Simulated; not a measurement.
# PdHf, PBE with spin-orbit coupling: a self-consistent calculation at fixed positions

Program: an electronic-structure code (development build), plane waves with its own PAW datasets. The cell is a known structure type with other elements put in, at an estimated volume. It was generated, and needn't be a real material.

## Input

Lengths are in Å, energies in eV and positions fractional. Keys for the starting density, mixing and convergence are left out.

```yaml
crystal:
  lattice:
    - [3.29273372, 0.0, 0.0]
    - [0.0, 3.29273372, 0.0]
    - [0.0, 0.0, 3.29273372]
  atoms:
    - { symbol: Pd, position: [0.5, 0.5, 0.5], spin: 1, spin_axis: [0.0, 0.0, 1.0] }
    - { symbol: Hf, position: [0.0, 0.0, 0.0] }
kpoints:
  mp_grid: { grid: [6, 6, 6], shift: [0.0, 0.0, 0.0] }
magnetization:
  noncollinear: true
  spin_orbit: true
scf:
  occupations: { method: fermi_dirac }
hamiltonian:
  pseudopotentials: { kind: paw_fr }
  xc: pbe
basis:
  ecutwfc: 420
```

## Result

- Free energy: -22716.0991 eV per cell, -11358.0496 eV per atom (its zero depends on the PAW datasets)
- Energy extrapolated to zero smearing: -22716.0568 eV per cell
- Valence electrons: 44
- k-points at the start of the run: 40
- Spin: spinor wavefunctions, with every site's spin moment under 0.01 μB

Electrons near each atom are the smooth valence density's integral over a sphere (radii in Å: Pd 1.40, Hf 1.40). The spheres may overlap, only waves up to 11 Å⁻¹ are summed, and the values aren't ionic charges.

| Atom | Electrons |
|---|---|
| Pd 1 | 17.49 |
| Hf 2 | 23.99 |

Long-wave Fourier components of the smooth valence density, as its integral over the cell times exp(-iG·r), in electrons:

| h k l | d, Å | Re | Im |
|---|---|---|---|
| 0 0 1 | 3.293 | 5.90 | 0.00 |
| 0 1 0 | 3.293 | 5.90 | 0.00 |
| 1 0 0 | 3.293 | 5.90 | 0.00 |
| 0 1 1 | 2.328 | 23.2 | 0.00 |
| 0 1 -1 | 2.328 | 23.2 | 0.00 |
| 1 0 1 | 2.328 | 23.2 | 0.00 |
| 1 0 -1 | 2.328 | 23.2 | 0.00 |
| 1 1 0 | 2.328 | 23.2 | 0.00 |
| 1 -1 0 | 2.328 | 23.2 | 0.00 |
| 1 1 1 | 1.901 | 4.71 | 0.00 |
| 1 1 -1 | 1.901 | 4.71 | 0.00 |
| 1 -1 1 | 1.901 | 4.71 | 0.00 |
| 1 -1 -1 | 1.901 | 4.71 | 0.00 |
| 0 0 2 | 1.646 | 14.4 | 0.00 |

This state isn't known to be the ground state.
